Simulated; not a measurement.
# H2YRh3, HSE06: a self-consistent calculation at fixed positions

Program: an electronic-structure code (development build), plane waves with its own PAW datasets. The cell is a known structure type with other elements put in, at an estimated volume. It was generated, and needn't be a real material.

## Input

Lengths are in Å, energies in eV and positions fractional. Keys for the starting density, mixing and convergence are left out.

```yaml
crystal:
  lattice:
    - [2.717344, 4.701326, 0.0]
    - [2.717344, -4.701326, 0.0]
    - [0.02056, 0.0, -3.100464]
  atoms:
    - { symbol: H, position: [0.332, 0.668, 0.0] }
    - { symbol: H, position: [0.668, 0.332, 0.0] }
    - { symbol: "Y", position: [0.0, 0.0, 0.0] }
    - { symbol: Rh, position: [0.5, 0.0, 0.5] }
    - { symbol: Rh, position: [0.0, 0.5, 0.5] }
    - { symbol: Rh, position: [0.5, 0.5, 0.5] }
kpoints:
  mp_grid: { grid: [2, 2, 4], shift: [0, 0, 0] }
magnetization:
  spin_polarized: false
scf:
  occupations: { method: fermi_dirac, width: 0.0309 }
hamiltonian:
  pseudopotentials: { kind: paw }
  xc: hse06
basis:
  ecutwfc: 420
```

## Result

The hybrid ran on the mesh above. Its free energy and density were then corrected to a 4×4×6 mesh, by adding the change that a PBE run showed between the two meshes.

- Free energy: -23098.1374 eV per cell, -3849.6896 eV per atom (its zero depends on the PAW datasets)
- Valence electrons: 64
- k-points at the start of the run: 9
- Spin: not polarised

Electrons near each atom are the smooth valence density's integral over a sphere (radii in Å: H 0.66, Y 1.40, Rh 1.40). The spheres may overlap, only waves up to 11 Å⁻¹ are summed, and the values aren't ionic charges.

| Atom | Electrons |
|---|---|
| H 1 | 0.52 |
| H 2 | 0.52 |
| Y 3 | 8.81 |
| Rh 4 | 16.26 |
| Rh 5 | 16.26 |
| Rh 6 | 16.25 |

Long-wave Fourier components of the smooth valence density, as its integral over the cell times exp(-iG·r), in electrons:

| h k l | d, Å | Re | Im |
|---|---|---|---|
| 0 1 0 | 4.705 | -7.12 | 0.00 |
| 1 0 0 | 4.705 | -7.12 | 0.00 |
| 1 -1 0 | 4.701 | -7.15 | 0.00 |
| 0 0 1 | 3.100 | -26.4 | 0.00 |
| 1 1 0 | 2.717 | -4.24 | 0.00 |
| 1 -2 0 | 2.715 | -4.22 | 0.00 |
| 2 -1 0 | 2.715 | -4.22 | 0.00 |
| 0 1 1 | 2.596 | 13.1 | 0.00 |
| 1 0 1 | 2.596 | 13.1 | 0.00 |
| 1 -1 1 | 2.588 | 13.1 | 0.00 |
| 1 -1 -1 | 2.588 | 13.1 | 0.00 |
| 0 1 -1 | 2.582 | 13.1 | 0.00 |
| 1 0 -1 | 2.582 | 13.1 | 0.00 |
| 0 2 0 | 2.353 | 28.3 | 0.00 |

This state isn't known to be the ground state.
